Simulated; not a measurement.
# Cd2Er4S8, PBE: a self-consistent calculation at fixed positions

Program: an electronic-structure code (development build), plane waves with its own PAW datasets. The cell is a slab in vacuum. It was generated, and needn't be a real material.

## Input

Lengths are in Å, energies in eV and positions fractional. Keys for the starting density, mixing and convergence are left out.

```yaml
crystal:
  lattice:
    - [8.079801, 0.0, 0.0]
    - [-0.008335, -7.972434, 0.0]
    - [0.0, 0.0, 15.994005]
  atoms:
    - { symbol: Cd, position: [0.138127, 0.108246, 0.038902] }
    - { symbol: Cd, position: [0.179494, 0.574827, 0.224034] }
    - { symbol: Er, position: [0.922791, 0.076183, 0.286058] }
    - { symbol: Er, position: [0.649654, 0.8289, 0.126808] }
    - { symbol: Er, position: [0.70561, 0.284544, 0.138948] }
    - { symbol: Er, position: [0.429166, 0.044309, 0.275269] }
    - { symbol: S, position: [0.427629, 0.087935, 0.126201] }
    - { symbol: S, position: [0.163346, 0.832937, 0.286363] }
    - { symbol: S, position: [0.709375, 0.835505, 0.292306] }
    - { symbol: S, position: [0.449434, 0.593747, 0.119646] }
    - { symbol: S, position: [0.717945, 0.304887, 0.302854] }
    - { symbol: S, position: [0.941191, 0.558094, 0.135353] }
    - { symbol: S, position: [0.919063, 0.061841, 0.142217] }
    - { symbol: S, position: [0.199611, 0.307633, 0.288803] }
kpoints:
  mp_grid: { grid: [3, 3, 1], shift: [0.5, 0.5, 0.0] }
magnetization:
  spin_polarized: false
scf:
  occupations: { method: fermi_dirac }
  lower_state_search: "off"
hamiltonian:
  pseudopotentials: { kind: paw }
  xc: pbe
basis:
  ecutwfc: 420
```

## Result

- Free energy: -72081.2014 eV per cell, -5148.6572 eV per atom (its zero depends on the PAW datasets)
- Energy extrapolated to zero smearing: -72080.0465 eV per cell
- Valence electrons: 176
- k-points at the start of the run: 5
- Spin: not polarised

Electrons near each atom are the smooth valence density's integral over a sphere (radii in Å: Cd 1.40, Er 1.40, S 1.32). The spheres may overlap, only waves up to 11 Å⁻¹ are summed, and the values aren't ionic charges.

| Atom | Electrons |
|---|---|
| Cd 1 | 18.58 |
| Cd 2 | 18.94 |
| Er 3 | 20.24 |
| Er 4 | 20.01 |
| Er 5 | 20.02 |
| Er 6 | 20.01 |
| S 7 | 5.43 |
| S 8 | 5.36 |
| S 9 | 5.27 |
| S 10 | 5.24 |
| S 11 | 5.28 |
| S 12 | 5.20 |
| S 13 | 5.60 |
| S 14 | 5.26 |

Long-wave Fourier components of the smooth valence density, as its integral over the cell times exp(-iG·r), in electrons:

| h k l | d, Å | Re | Im |
|---|---|---|---|
| 0 0 1 | 15.994 | 52.5 | -138 |
| 1 0 0 | 8.080 | 3.92 | 6.81 |
| 0 0 2 | 7.997 | -63.3 | -50.5 |
| 0 1 0 | 7.972 | 42.0 | -20.7 |
| 1 0 1 | 7.212 | 7.05 | 5.77 |
| 1 0 -1 | 7.212 | -9.64 | 5.58 |
| 0 1 1 | 7.135 | -4.59 | -35.2 |
| 0 1 -1 | 7.135 | 19.5 | 22.5 |
| 1 0 2 | 5.684 | 21.4 | 9.99 |
| 1 0 -2 | 5.684 | -18.0 | -13.2 |
| 1 -1 0 | 5.678 | -8.16 | 18.6 |
| 1 1 0 | 5.672 | 1.29 | -3.61 |
| 0 1 2 | 5.646 | -5.42 | 6.22 |
| 0 1 -2 | 5.646 | -9.96 | -7.80 |

This state isn't known to be the ground state.
